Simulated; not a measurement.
# Ag4Eu2, PBE: a self-consistent calculation at fixed positions

Program: an electronic-structure code (development build), plane waves with its own PAW datasets. The cell is strained, with displaced atoms. It was generated, and needn't be a real material.

## Input

Lengths are in Å, energies in eV and positions fractional. Keys for the starting density, mixing and convergence are left out.

```yaml
crystal:
  lattice:
    - [-2.406007, 3.764158, 4.057442]
    - [4.785196, -0.008588, -0.007745]
    - [2.392485, 3.776584, -4.076715]
  atoms:
    - { symbol: Ag, position: [0.229164, 0.180631, 0.882003] }
    - { symbol: Ag, position: [0.616734, 0.182671, 0.27275] }
    - { symbol: Ag, position: [0.766645, 0.820537, 0.113639] }
    - { symbol: Ag, position: [0.398195, 0.834318, 0.736089] }
    - { symbol: Eu, position: [0.788682, 0.522603, 0.716037] }
    - { symbol: Eu, position: [0.199456, 0.441915, 0.281987] }
kpoints:
  mp_grid: { grid: [3, 5, 3], shift: [0.5, 0.5, 0.5] }
magnetization:
  spin_polarized: true
scf:
  occupations: { method: cold, width: 0.0573 }
hamiltonian:
  pseudopotentials: { kind: paw }
  xc: pbe
basis:
  ecutwfc: 420
```

## Result

- Free energy: -47896.9319 eV per cell, -7982.8220 eV per atom (its zero depends on the PAW datasets)
- Energy extrapolated to zero smearing: -47896.9318 eV per cell
- Valence electrons: 110
- k-points at the start of the run: 23
- Spin: collinear
- Total spin moment of the cell: about 14.3 μB

Electrons near each atom are the smooth valence density's integral over a sphere (radii in Å: Ag 1.40, Eu 1.40). The spheres may overlap, only waves up to 11 Å⁻¹ are summed, and the values aren't ionic charges. The spin moments are the program's own, from other spheres that don't overlap.

| Atom | Electrons | Spin moment, μB |
|---|---|---|
| Ag 1 | 18.11 | 0.01 |
| Ag 2 | 18.12 | 0.00 |
| Ag 3 | 18.13 | 0.00 |
| Ag 4 | 18.12 | 0.01 |
| Eu 5 | 14.77 | 6.81 |
| Eu 6 | 14.76 | 6.82 |

Long-wave Fourier components of the smooth valence density, as its integral over the cell times exp(-iG·r), in electrons:

| h k l | d, Å | Re | Im |
|---|---|---|---|
| 0 0 1 | 5.542 | 15.4 | 0.42 |
| 1 0 0 | 5.513 | -14.2 | 1.55 |
| 1 -1 -1 | 4.129 | 6.68 | 2.47 |
| 0 1 0 | 4.117 | 3.40 | -3.42 |
| 1 0 -1 | 4.063 | -12.2 | 0.98 |
| 1 -1 0 | 4.047 | 0.26 | 0.35 |
| 0 1 1 | 4.034 | -1.47 | 2.43 |
| 1 0 1 | 3.770 | 19.6 | -1.98 |
| 1 -1 -2 | 2.870 | 22.5 | 0.58 |
| 2 -1 -1 | 2.867 | -24.7 | 0.02 |
| 0 1 -1 | 2.867 | 21.5 | 0.46 |
| 1 1 0 | 2.855 | -24.9 | -2.10 |
| 1 -1 1 | 2.789 | 32.9 | -0.40 |
| 2 -1 0 | 2.785 | 35.4 | -1.71 |

This state isn't known to be the ground state.
